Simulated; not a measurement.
# LaGe2Cd2, HSE06: a self-consistent calculation at fixed positions

Program: an electronic-structure code (development build), plane waves with its own PAW datasets. The cell is a known structure type with other elements put in, at an estimated volume. It was generated, and needn't be a real material.

## Input

Lengths are in Å, energies in eV and positions fractional. Keys for the starting density, mixing and convergence are left out.

```yaml
crystal:
  lattice:
    - [0.0, 4.603087, 0.0]
    - [4.603087, 0.0, 0.0]
    - [2.301544, 2.301544, -5.869946]
  atoms:
    - { symbol: La, position: [0.0, 0.0, 0.0] }
    - { symbol: Ge, position: [0.391, 0.391, 0.218] }
    - { symbol: Ge, position: [0.609, 0.609, 0.782] }
    - { symbol: Cd, position: [0.75, 0.25, 0.5] }
    - { symbol: Cd, position: [0.25, 0.75, 0.5] }
kpoints:
  mp_grid: { grid: [3, 3, 2], shift: [0, 0, 0] }
magnetization:
  spin_polarized: false
scf:
  occupations: { method: fermi_dirac, width: 0.017 }
hamiltonian:
  pseudopotentials: { kind: paw }
  xc: hse06
basis:
  ecutwfc: 420
```

## Result

The hybrid ran on the mesh above. Its free energy and density were then corrected to a 4×4×3 mesh, by adding the change that a PBE run showed between the two meshes.

- Free energy: -31364.4234 eV per cell, -6272.8847 eV per atom (its zero depends on the PAW datasets)
- Valence electrons: 79
- k-points at the start of the run: 8
- Spin: not polarised

Electrons near each atom are the smooth valence density's integral over a sphere (radii in Å: La 1.40, Ge 1.40, Cd 1.40). The spheres may overlap, only waves up to 11 Å⁻¹ are summed, and the values aren't ionic charges.

| Atom | Electrons |
|---|---|
| La 1 | 8.02 |
| Ge 2 | 12.86 |
| Ge 3 | 12.86 |
| Cd 4 | 18.71 |
| Cd 5 | 18.71 |

Long-wave Fourier components of the smooth valence density, as its integral over the cell times exp(-iG·r), in electrons:

| h k l | d, Å | Re | Im |
|---|---|---|---|
| 0 0 1 | 5.870 | -22.5 | 0.00 |
| 0 1 0 | 4.285 | -11.5 | 0.00 |
| 1 0 0 | 4.285 | -11.5 | 0.00 |
| 1 0 1 | 4.285 | -11.5 | 0.00 |
| 0 1 1 | 4.285 | -11.5 | 0.00 |
| 1 -1 0 | 3.255 | -3.74 | 0.00 |
| 1 1 1 | 3.255 | -3.74 | 0.00 |
| 0 1 2 | 2.982 | 12.8 | 0.00 |
| 0 1 -1 | 2.982 | 12.8 | 0.00 |
| 1 0 2 | 2.982 | 12.8 | 0.00 |
| 1 0 -1 | 2.982 | 12.8 | 0.00 |
| 0 0 2 | 2.935 | 12.6 | 0.00 |
| 1 1 0 | 2.846 | 33.2 | 0.00 |
| 1 1 2 | 2.846 | 33.2 | 0.00 |

This state isn't known to be the ground state.
